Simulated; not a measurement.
# C3N2H8, PBE: a self-consistent calculation at fixed positions

Program: an electronic-structure code (development build), plane waves with its own PAW datasets. The system is an isolated atom, molecule or cluster in a periodic box.

## Input

Lengths are in Å, energies in eV and positions fractional. Keys for the starting density, mixing and convergence are left out.

```yaml
crystal:
  lattice:
    - [11.773275, 0.0, 0.0]
    - [0.0, 11.420072, 0.0]
    - [0.0, 0.0, 9.958986]
  atoms:
    - { symbol: C, position: [0.398120644, 0.376998552, 0.53266606] }
    - { symbol: C, position: [0.38840075, 0.509753756, 0.504111478] }
    - { symbol: C, position: [0.500653636, 0.569710595, 0.523288046] }
    - { symbol: "N", position: [0.580525747, 0.533864419, 0.41726048] }
    - { symbol: "N", position: [0.665329721, 0.593132228, 0.38287074] }
    - { symbol: H, position: [0.323869455, 0.333886185, 0.53588261] }
    - { symbol: H, position: [0.450908239, 0.363429383, 0.61712926] }
    - { symbol: H, position: [0.441929311, 0.338686042, 0.440030042] }
    - { symbol: H, position: [0.325436753, 0.542389878, 0.564597284] }
    - { symbol: H, position: [0.359444328, 0.516589304, 0.397457505] }
    - { symbol: H, position: [0.534913392, 0.539070321, 0.612719086] }
    - { symbol: H, position: [0.488290323, 0.663218013, 0.520627182] }
    - { symbol: H, position: [0.676130545, 0.666113815, 0.44383973] }
kpoints:
  mp_grid: { grid: [1, 1, 1], shift: [0.0, 0.0, 0.0] }
magnetization:
  spin_polarized: false
scf:
  occupations: { method: fermi_dirac, width: 0.0554 }
  lower_state_search: "off"
hamiltonian:
  pseudopotentials: { kind: paw }
  xc: pbe
basis:
  ecutwfc: 420
```

## Result

- Free energy: -1647.2922 eV per cell, -126.7148 eV per atom (its zero depends on the PAW datasets)
- Energy extrapolated to zero smearing: -1647.2922 eV per cell
- Valence electrons: 30
- k-points at the start of the run: 1
- Spin: not polarised

Electrons near each atom are the smooth valence density's integral over a sphere (radii in Å: C 1.06, N 1.02, H 0.66). The spheres may overlap, only waves up to 11 Å⁻¹ are summed, and the values aren't ionic charges.

| Atom | Electrons |
|---|---|
| C 1 | 4.70 |
| C 2 | 4.72 |
| C 3 | 4.83 |
| N 4 | 5.46 |
| N 5 | 5.43 |
| H 6 | 0.99 |
| H 7 | 0.92 |
| H 8 | 0.82 |
| H 9 | 0.97 |
| H 10 | 0.85 |
| H 11 | 0.94 |
| H 12 | 0.90 |
| H 13 | 0.94 |

Long-wave Fourier components of the smooth valence density, as its integral over the cell times exp(-iG·r), in electrons:

| h k l | d, Å | Re | Im |
|---|---|---|---|
| 1 0 0 | 11.773 | -22.3 | -0.26 |
| 0 1 0 | 11.420 | -24.4 | 2.63 |
| 0 0 1 | 9.959 | -25.7 | -3.66 |
| 1 1 0 | 8.197 | 12.5 | -1.55 |
| 1 -1 0 | 8.197 | 24.0 | 1.50 |
| 1 0 1 | 7.604 | 24.1 | 3.13 |
| 1 0 -1 | 7.604 | 14.5 | -0.36 |
| 0 1 1 | 7.506 | 23.7 | 1.50 |
| 0 1 -1 | 7.506 | 18.0 | -5.18 |
| 1 1 1 | 6.329 | -16.4 | -0.06 |
| 1 1 -1 | 6.329 | -5.69 | 0.52 |
| 1 -1 1 | 6.329 | -22.7 | -5.28 |
| 1 -1 -1 | 6.329 | -18.2 | 1.06 |
| 2 0 0 | 5.887 | 6.50 | 1.54 |

This state isn't known to be the ground state.
